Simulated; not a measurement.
# Os4Se8, r2SCAN: a self-consistent calculation at fixed positions

Program: an electronic-structure code (development build), plane waves with its own PAW datasets. The cell is strained, with displaced atoms. It was generated, and needn't be a real material.

## Input

Lengths are in Å, energies in eV and positions fractional. Keys for the starting density, mixing and convergence are left out.

```yaml
crystal:
  lattice:
    - [5.826829, -0.00421, -0.063892]
    - [-0.00421, 5.898092, 0.01862]
    - [-0.063892, 0.01862, 6.007496]
  atoms:
    - { symbol: Os, position: [0.01037, 0.028994, 0.974897] }
    - { symbol: Os, position: [0.500035, 0.016122, 0.475427] }
    - { symbol: Os, position: [0.496246, 0.508888, 0.041739] }
    - { symbol: Os, position: [0.029827, 0.48995, 0.545955] }
    - { symbol: Se, position: [0.37603, 0.368618, 0.341108] }
    - { symbol: Se, position: [0.14908, 0.60669, 0.874083] }
    - { symbol: Se, position: [0.894815, 0.102885, 0.621521] }
    - { symbol: Se, position: [0.605318, 0.891868, 0.137983] }
    - { symbol: Se, position: [0.620928, 0.643985, 0.613662] }
    - { symbol: Se, position: [0.868368, 0.360787, 0.116159] }
    - { symbol: Se, position: [0.126163, 0.92765, 0.345725] }
    - { symbol: Se, position: [0.390188, 0.112437, 0.873518] }
kpoints:
  mp_grid: { grid: [3, 3, 3], shift: [0.5, 0.0, 0.0] }
magnetization:
  spin_polarized: false
scf:
  occupations: { method: fermi_dirac }
  lower_state_search: "off"
hamiltonian:
  pseudopotentials: { kind: paw }
  xc: r2scan
basis:
  ecutwfc: 500
```

## Result

- Free energy: -89413.2599 eV per cell, -7451.1050 eV per atom (its zero depends on the PAW datasets)
- Energy extrapolated to zero smearing: -89413.2369 eV per cell
- Valence electrons: 192
- k-points at the start of the run: 14
- Spin: not polarised

Electrons near each atom are the smooth valence density's integral over a sphere (radii in Å: Os 1.40, Se 1.40). The spheres may overlap, only waves up to 11 Å⁻¹ are summed, and the values aren't ionic charges.

| Atom | Electrons |
|---|---|
| Os 1 | 15.37 |
| Os 2 | 15.43 |
| Os 3 | 15.52 |
| Os 4 | 15.08 |
| Se 5 | 15.86 |
| Se 6 | 15.64 |
| Se 7 | 15.58 |
| Se 8 | 15.55 |
| Se 9 | 15.22 |
| Se 10 | 15.46 |
| Se 11 | 15.46 |
| Se 12 | 15.38 |

Long-wave Fourier components of the smooth valence density, as the integral over the cell of the density times exp(-iG·r), in electrons:

| h k l | d, Å | Re | Im |
|---|---|---|---|
| 0 0 1 | 6.006 | 3.06 | -4.18 |
| 0 1 0 | 5.898 | 6.91 | -7.91 |
| 1 0 0 | 5.826 | -3.55 | -6.62 |
| 1 0 -1 | 4.228 | -1.01 | -13.7 |
| 0 1 1 | 4.221 | -7.54 | -5.02 |
| 0 1 -1 | 4.195 | 0.82 | 0.83 |
| 1 -1 0 | 4.147 | 2.88 | 9.34 |
| 1 1 0 | 4.142 | -0.39 | -4.60 |
| 1 0 1 | 4.137 | -1.35 | 9.37 |
| 1 -1 -1 | 3.445 | 4.98 | 4.71 |
| 1 1 -1 | 3.427 | 13.8 | 3.12 |
| 1 1 1 | 3.393 | 9.54 | -4.94 |
| 1 -1 1 | 3.382 | -3.88 | -5.46 |
| 0 0 2 | 3.003 | 25.8 | -5.39 |

This state isn't known to be the ground state.
